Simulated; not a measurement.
# Au, PBE: a self-consistent calculation at fixed positions

Program: an electronic-structure code (development build), plane waves with its own PAW datasets. The system is an isolated atom, molecule or cluster in a periodic box.

## Input

Lengths are in Å, energies in eV and positions fractional. Keys for the starting density, mixing and convergence are left out.

```yaml
crystal:
  lattice:
    - [10.604556, 0.0, 0.0]
    - [0.0, 10.604556, 0.0]
    - [0.0, 0.0, 10.604556]
  atoms:
    - { symbol: Au, position: [0.5, 0.5, 0.5], spin: 1.0 }
kpoints:
  mp_grid: { grid: [1, 1, 1], shift: [0.0, 0.0, 0.0] }
magnetization:
  spin_polarized: true
scf:
  occupations: { method: gaussian, width: 0.0722 }
hamiltonian:
  pseudopotentials: { kind: paw }
  xc: pbe
basis:
  ecutwfc: 420
```

## Result

- Free energy: -13146.2822 eV per cell, -13146.2822 eV per atom (its zero depends on the PAW datasets)
- Energy extrapolated to zero smearing: -13146.2822 eV per cell
- Valence electrons: 19
- k-points at the start of the run: 1
- Spin: collinear
- Total spin moment of the cell: about 1.0 μB

Electrons near each atom are the smooth valence density's integral over a sphere (radii in Å: Au 1.40). The spheres may overlap, only waves up to 11 Å⁻¹ are summed, and the values aren't ionic charges. The spin moments are the program's own, from other spheres that don't overlap.

| Atom | Electrons | Spin moment, μB |
|---|---|---|
| Au 1 | 17.55 | 1.00 |

Long-wave Fourier components of the smooth valence density, as its integral over the cell times exp(-iG·r), in electrons:

| h k l | d, Å | Re | Im |
|---|---|---|---|
| 0 0 1 | 10.605 | -18.2 | 0.00 |
| 0 1 0 | 10.605 | -18.2 | 0.00 |
| 1 0 0 | 10.605 | -18.2 | 0.00 |
| 0 1 1 | 7.499 | 17.4 | 0.00 |
| 0 1 -1 | 7.499 | 17.4 | 0.00 |
| 1 0 1 | 7.499 | 17.4 | 0.00 |
| 1 0 -1 | 7.499 | 17.4 | 0.00 |
| 1 1 0 | 7.499 | 17.4 | 0.00 |
| 1 -1 0 | 7.499 | 17.4 | 0.00 |
| 1 1 1 | 6.122 | -16.8 | 0.00 |
| 1 1 -1 | 6.122 | -16.8 | 0.00 |
| 1 -1 1 | 6.122 | -16.8 | 0.00 |
| 1 -1 -1 | 6.122 | -16.8 | 0.00 |
| 0 0 2 | 5.302 | 16.1 | 0.00 |

This state isn't known to be the ground state.
